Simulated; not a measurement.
# Ga16P16, a composed functional: a self-consistent calculation at fixed positions

Program: an electronic-structure code (development build), plane waves with its own PAW datasets. The cell is strained, with displaced atoms. It was generated, and needn't be a real material.

## Input

Lengths are in Å, energies in eV and positions fractional. Keys for the starting density, mixing and convergence are left out.

```yaml
crystal:
  lattice:
    - [-5.271725, -5.255093, -0.037478]
    - [7.96871, -5.334955, -2.644674]
    - [2.677578, 0.014502, 7.969041]
  atoms:
    - { symbol: Ga, position: [0.002586, 0.004586, 0.960473] }
    - { symbol: Ga, position: [0.783196, 0.741615, 0.250663] }
    - { symbol: Ga, position: [0.494399, 0.48313, 0.494302] }
    - { symbol: Ga, position: [0.988124, 0.515572, 0.502444] }
    - { symbol: Ga, position: [0.882866, 0.65687, 0.886766] }
    - { symbol: Ga, position: [0.261695, 0.24513, 0.714451] }
    - { symbol: Ga, position: [0.774273, 0.272799, 0.756341] }
    - { symbol: Ga, position: [0.654782, 0.395846, 0.132597] }
    - { symbol: Ga, position: [0.510363, 0.995408, 0.013129] }
    - { symbol: Ga, position: [0.397448, 0.151474, 0.374229] }
    - { symbol: Ga, position: [0.876055, 0.11157, 0.37821] }
    - { symbol: Ga, position: [0.217824, 0.743454, 0.225476] }
    - { symbol: Ga, position: [0.09893, 0.87397, 0.608065] }
    - { symbol: Ga, position: [0.599518, 0.889002, 0.637681] }
    - { symbol: Ga, position: [0.340811, 0.569457, 0.868167] }
    - { symbol: Ga, position: [0.134871, 0.375888, 0.147642] }
    - { symbol: P, position: [0.56344, 0.724678, 0.437738] }
    - { symbol: P, position: [0.272035, 0.448259, 0.615342] }
    - { symbol: P, position: [0.692507, 0.589635, 0.010866] }
    - { symbol: P, position: [0.0276, 0.226062, 0.873706] }
    - { symbol: P, position: [0.528366, 0.227759, 0.903162] }
    - { symbol: P, position: [0.415389, 0.347435, 0.305802] }
    - { symbol: P, position: [0.784931, 0.970985, 0.155213] }
    - { symbol: P, position: [0.28433, 0.982362, 0.14958] }
    - { symbol: P, position: [0.157993, 0.086237, 0.501822] }
    - { symbol: P, position: [0.680304, 0.10742, 0.52114] }
    - { symbol: P, position: [0.988112, 0.699268, 0.383951] }
    - { symbol: P, position: [0.903735, 0.855476, 0.772457] }
    - { symbol: P, position: [0.413031, 0.855587, 0.834999] }
    - { symbol: P, position: [0.793298, 0.468359, 0.672561] }
    - { symbol: P, position: [0.145171, 0.56541, 0.035866] }
    - { symbol: P, position: [0.889941, 0.347789, 0.269651] }
kpoints:
  mp_grid: { grid: [3, 2, 3], shift: [0.0, 0.0, 0.5] }
magnetization:
  spin_polarized: false
scf:
  occupations: { method: cold, width: 0.1125 }
  lower_state_search: "off"
hamiltonian:
  pseudopotentials: { kind: paw }
  xc: { exchange: rpw86, correlation: pbe }
basis:
  ecutwfc: 420
```

## Result

- Free energy: -73309.9950 eV per cell, -2290.9373 eV per atom (its zero depends on the PAW datasets)
- Energy extrapolated to zero smearing: -73309.9950 eV per cell
- Valence electrons: 288
- k-points at the start of the run: 10
- Spin: not polarised

Electrons near each atom are the smooth valence density's integral over a sphere (radii in Å: Ga 1.40, P 1.39). The spheres may overlap, only waves up to 11 Å⁻¹ are summed, and the values aren't ionic charges.

| Atom | Electrons |
|---|---|
| Ga 1 | 12.55 |
| Ga 2 | 12.90 |
| Ga 3 | 12.88 |
| Ga 4 | 12.64 |
| Ga 5 | 12.77 |
| Ga 6 | 12.59 |
| Ga 7 | 12.86 |
| Ga 8 | 12.71 |
| Ga 9 | 12.98 |
| Ga 10 | 12.75 |
| Ga 11 | 12.78 |
| Ga 12 | 12.15 |
| Ga 13 | 12.29 |
| Ga 14 | 12.33 |
| Ga 15 | 12.12 |
| Ga 16 | 12.59 |
| P 17 | 4.54 |
| P 18 | 5.06 |
| P 19 | 5.16 |
| P 20 | 4.93 |
| P 21 | 4.67 |
| P 22 | 5.38 |
| P 23 | 4.84 |
| P 24 | 4.74 |
| P 25 | 4.95 |
| P 26 | 4.94 |
| P 27 | 5.71 |
| P 28 | 5.17 |
| P 29 | 4.88 |
| P 30 | 5.00 |
| P 31 | 5.02 |
| P 32 | 5.08 |

Long-wave Fourier components of the smooth valence density, as its integral over the cell times exp(-iG·r), in electrons:

| h k l | d, Å | Re | Im |
|---|---|---|---|
| 0 1 0 | 9.762 | -5.02 | -4.44 |
| 0 0 1 | 8.171 | -2.75 | -0.77 |
| 1 0 0 | 7.106 | 10.2 | 4.64 |
| 0 1 -1 | 6.403 | -1.61 | 2.76 |
| 1 -1 0 | 6.356 | 4.44 | -9.18 |
| 0 1 1 | 6.137 | 2.05 | 11.2 |
| 1 0 -1 | 6.123 | 0.53 | 1.65 |
| 1 -1 -1 | 5.529 | -0.38 | -1.33 |
| 1 1 0 | 5.283 | -6.02 | 14.1 |
| 1 1 -1 | 4.902 | -2.70 | -6.20 |
| 0 2 0 | 4.881 | 7.88 | 5.66 |
| 1 0 1 | 4.829 | 3.40 | 0.91 |
| 1 -1 1 | 4.625 | -13.1 | 5.71 |
| 1 -2 0 | 4.441 | -7.68 | 5.42 |

This state isn't known to be the ground state.
